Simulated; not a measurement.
# MgBr4K2, r2SCAN: a self-consistent calculation at fixed positions

Program: an electronic-structure code (development build), plane waves with its own PAW datasets. The cell is a known structure type with other elements put in, at an estimated volume. It was generated, and needn't be a real material.

## Input

Lengths are in Å, energies in eV and positions fractional. Keys for the starting density, mixing and convergence are left out.

```yaml
crystal:
  lattice:
    - [7.319877, 0.0, 0.0]
    - [0.0, 7.319877, 0.0]
    - [0.0, 0.0, 4.304653]
  atoms:
    - { symbol: Mg, position: [0.5, 0.5, 0.5] }
    - { symbol: Br, position: [0.737, 0.263, 0.5] }
    - { symbol: Br, position: [0.737, 0.737, 0.5] }
    - { symbol: Br, position: [0.263, 0.737, 0.5] }
    - { symbol: Br, position: [0.263, 0.263, 0.5] }
    - { symbol: K, position: [0.0, 0.5, 0.0] }
    - { symbol: K, position: [0.5, 0.0, 0.0] }
kpoints:
  mp_grid: { grid: [3, 3, 4], shift: [0.0, 0.0, 0.0] }
magnetization:
  spin_polarized: false
scf:
  occupations: { method: gaussian, width: 0.0652 }
  lower_state_search: "off"
hamiltonian:
  pseudopotentials: { kind: paw }
  xc: r2scan
basis:
  ecutwfc: 500
```

## Result

- Free energy: -16194.9056 eV per cell, -2313.5579 eV per atom (its zero depends on the PAW datasets)
- Energy extrapolated to zero smearing: -16194.9056 eV per cell
- Valence electrons: 56
- k-points at the start of the run: 9
- Spin: not polarised

Electrons near each atom are the smooth valence density's integral over a sphere (radii in Å: Mg 1.40, Br 1.40, K 1.40). The spheres may overlap, only waves up to 11 Å⁻¹ are summed, and the values aren't ionic charges.

| Atom | Electrons |
|---|---|
| Mg 1 | 9.16 |
| Br 2 | 6.18 |
| Br 3 | 6.18 |
| Br 4 | 6.18 |
| Br 5 | 6.18 |
| K 6 | 7.82 |
| K 7 | 7.82 |

Long-wave Fourier components of the smooth valence density, as its integral over the cell times exp(-iG·r), in electrons:

| h k l | d, Å | Re | Im |
|---|---|---|---|
| 0 1 0 | 7.320 | -11.0 | 0.00 |
| 1 0 0 | 7.320 | -11.0 | 0.00 |
| 1 1 0 | 5.176 | -5.58 | 0.00 |
| 1 -1 0 | 5.176 | -5.58 | 0.00 |
| 0 0 1 | 4.305 | -14.0 | 0.00 |
| 0 1 1 | 3.711 | 9.13 | 0.00 |
| 0 1 -1 | 3.711 | 9.13 | 0.00 |
| 1 0 1 | 3.711 | 9.13 | 0.00 |
| 1 0 -1 | 3.711 | 9.13 | 0.00 |
| 0 2 0 | 3.660 | 3.68 | 0.00 |
| 2 0 0 | 3.660 | 3.68 | 0.00 |
| 1 1 1 | 3.310 | -18.5 | 0.00 |
| 1 1 -1 | 3.310 | -18.5 | 0.00 |
| 1 -1 1 | 3.310 | -18.5 | 0.00 |

This state isn't known to be the ground state.
